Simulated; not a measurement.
# Bi2Cl4Cu2S2, r2SCAN: a self-consistent calculation at fixed positions

Program: an electronic-structure code (development build), plane waves with its own PAW datasets. The cell is a slab in vacuum. It was generated, and needn't be a real material.

## Input

Lengths are in Å, energies in eV and positions fractional. Keys for the starting density, mixing and convergence are left out.

```yaml
crystal:
  lattice:
    - [8.352725, 0.0, 0.0]
    - [0.164289, 6.857107, 0.0]
    - [0.0, 0.0, 19.83945158]
  atoms:
    - { symbol: Bi, position: [0.746292, 0.63248, 0.44536576] }
    - { symbol: Bi, position: [0.256173, 0.509214, 0.55930535] }
    - { symbol: Cl, position: [0.441841, 0.718023, 0.42843926] }
    - { symbol: Cl, position: [0.939794, 0.404664, 0.57067343] }
    - { symbol: Cl, position: [0.553828, 0.417285, 0.57156074] }
    - { symbol: Cl, position: [0.054621, 0.74594, 0.42979945] }
    - { symbol: Cu, position: [0.496915, 0.039365, 0.49442223] }
    - { symbol: Cu, position: [0.005775, 0.041201, 0.5009469] }
    - { symbol: S, position: [0.749798, 0.949842, 0.51652534] }
    - { symbol: S, position: [0.241209, 0.193501, 0.48820952] }
kpoints:
  mp_grid: { grid: [2, 3, 1], shift: [0.0, 0.0, 0.0] }
magnetization:
  spin_polarized: false
scf:
  occupations: { method: fermi_dirac }
  lower_state_search: "off"
hamiltonian:
  pseudopotentials: { kind: paw }
  xc: r2scan
efield:
  axis: 3
  dipole_correction: true
  amplitude: -0.297
basis:
  ecutwfc: 500
```

## Result

- Free energy: -44234.5585 eV per cell, -4423.4559 eV per atom (its zero depends on the PAW datasets)
- Energy extrapolated to zero smearing: -44234.5014 eV per cell
- Valence electrons: 108
- k-points at the start of the run: 4
- Spin: not polarised

Electrons near each atom are the smooth valence density's integral over a sphere (radii in Å: Bi 1.40, Cl 1.28, Cu 1.40, S 1.32). The spheres may overlap, only waves up to 11 Å⁻¹ are summed, and the values aren't ionic charges.

| Atom | Electrons |
|---|---|
| Bi 1 | 12.56 |
| Bi 2 | 12.59 |
| Cl 3 | 6.19 |
| Cl 4 | 6.16 |
| Cl 5 | 6.19 |
| Cl 6 | 6.19 |
| Cu 7 | 18.34 |
| Cu 8 | 18.39 |
| S 9 | 5.34 |
| S 10 | 5.29 |

Long-wave Fourier components of the smooth valence density, as its integral over the cell times exp(-iG·r), in electrons:

| h k l | d, Å | Re | Im |
|---|---|---|---|
| 0 0 1 | 19.840 | -102 | 0.17 |
| 0 0 2 | 9.920 | 85.3 | -0.07 |
| 1 0 0 | 8.350 | -0.55 | -0.95 |
| 1 0 1 | 7.696 | 4.59 | 1.42 |
| 1 0 -1 | 7.696 | -3.70 | 0.24 |
| 0 1 0 | 6.857 | 8.12 | 3.57 |
| 0 0 3 | 6.613 | -63.0 | -0.41 |
| 0 1 1 | 6.481 | -0.53 | -8.10 |
| 0 1 -1 | 6.481 | -21.0 | 3.43 |
| 1 0 2 | 6.388 | -7.85 | -1.71 |
| 1 0 -2 | 6.388 | 7.50 | 0.65 |
| 0 1 2 | 5.641 | 0.09 | 8.99 |
| 0 1 -2 | 5.641 | 35.4 | -11.0 |
| 1 1 0 | 5.363 | -6.26 | 1.99 |

This state isn't known to be the ground state.
